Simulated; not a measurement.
# VGa8N9, r2SCAN: a self-consistent calculation at fixed positions

Program: an electronic-structure code (development build), plane waves with its own PAW datasets. The cell is a slab in vacuum. It was generated, and needn't be a real material.

## Input

Lengths are in Å, energies in eV and positions fractional. Keys for the starting density, mixing and convergence are left out.

```yaml
crystal:
  lattice:
    - [9.80110526, 0.0, 0.0]
    - [-4.90055263, 8.48800614, 0.0]
    - [0.0, 0.0, 12.0]
  atoms:
    - { symbol: V, position: [0.0, 0.0, 0.5] }
    - { symbol: Ga, position: [0.0, 0.333333333, 0.5] }
    - { symbol: Ga, position: [0.0, 0.666666667, 0.5] }
    - { symbol: Ga, position: [0.333333333, 0.0, 0.5] }
    - { symbol: Ga, position: [0.333333333, 0.333333333, 0.5] }
    - { symbol: Ga, position: [0.333333333, 0.666666667, 0.5] }
    - { symbol: Ga, position: [0.666666667, 0.0, 0.5] }
    - { symbol: Ga, position: [0.666666667, 0.333333333, 0.5] }
    - { symbol: Ga, position: [0.666666667, 0.666666667, 0.5] }
    - { symbol: "N", position: [0.111111111, 0.222222222, 0.5] }
    - { symbol: "N", position: [0.111111111, 0.555555556, 0.5] }
    - { symbol: "N", position: [0.111111111, 0.888888889, 0.5] }
    - { symbol: "N", position: [0.444444444, 0.222222222, 0.5] }
    - { symbol: "N", position: [0.444444444, 0.555555556, 0.5] }
    - { symbol: "N", position: [0.444444444, 0.888888889, 0.5] }
    - { symbol: "N", position: [0.777777778, 0.222222222, 0.5] }
    - { symbol: "N", position: [0.777777778, 0.555555556, 0.5] }
    - { symbol: "N", position: [0.777777778, 0.888888889, 0.5] }
kpoints:
  mp_grid: { grid: [2, 2, 1], shift: [0.0, 0.0, 0.0] }
magnetization:
  spin_polarized: true
  initial_magnetization: 3.0
scf:
  occupations: { method: gaussian, width: 0.0269 }
hamiltonian:
  pseudopotentials: { kind: paw }
  xc: r2scan
basis:
  ecutwfc: 500
total_charge: -1
```

## Result

- Free energy: -36704.5985 eV per cell, -2039.1444 eV per atom (its zero depends on the PAW datasets)
- Energy extrapolated to zero smearing: -36704.5983 eV per cell
- Valence electrons: 163
- k-points at the start of the run: 4 (the crystal's symmetry wasn't imposed)
- Spin: collinear
- Total spin moment of the cell: about 2.5 μB

Electrons near each atom are the smooth valence density's integral over a sphere (radii in Å: V 1.40, Ga 1.40, N 1.02). The spheres may overlap, only waves up to 11 Å⁻¹ are summed, and the values aren't ionic charges. The spin moments are the program's own, from other spheres that don't overlap.

| Atom | Electrons | Spin moment, μB |
|---|---|---|
| V 1 | 12.78 | 1.36 |
| Ga 2 | 12.73 | 0.01 |
| Ga 3 | 12.72 | 0.00 |
| Ga 4 | 12.72 | 0.01 |
| Ga 5 | 12.73 | 0.01 |
| Ga 6 | 12.73 | 0.00 |
| Ga 7 | 12.72 | 0.01 |
| Ga 8 | 12.73 | 0.00 |
| Ga 9 | 12.72 | 0.00 |
| N 10 | 4.99 | -0.03 |
| N 11 | 4.96 | 0.01 |
| N 12 | 4.99 | -0.06 |
| N 13 | 4.96 | 0.01 |
| N 14 | 4.96 | 0.01 |
| N 15 | 4.96 | 0.01 |
| N 16 | 4.96 | 0.01 |
| N 17 | 4.96 | 0.01 |
| N 18 | 4.99 | -0.06 |

Long-wave Fourier components of the smooth valence density, as its integral over the cell times exp(-iG·r), in electrons:

| h k l | d, Å | Re | Im |
|---|---|---|---|
| 0 0 1 | 12.000 | -158 | 0.00 |
| 1 0 0 | 8.488 | -0.10 | -0.02 |
| 1 -1 0 | 8.488 | -0.10 | 0.02 |
| 0 1 0 | 8.488 | -0.07 | -0.04 |
| 1 0 1 | 6.930 | 0.16 | 0.02 |
| 1 0 -1 | 6.930 | 0.16 | 0.02 |
| 1 -1 1 | 6.930 | 0.16 | -0.02 |
| 1 -1 -1 | 6.930 | 0.16 | -0.02 |
| 0 1 1 | 6.930 | 0.16 | 0.02 |
| 0 1 -1 | 6.930 | 0.16 | 0.02 |
| 0 0 2 | 6.000 | 145 | 0.00 |
| 2 -1 0 | 4.901 | -0.20 | 0.00 |
| 1 1 0 | 4.901 | -0.28 | 0.00 |
| 1 -2 0 | 4.901 | -0.28 | 0.00 |

This state isn't known to be the ground state.
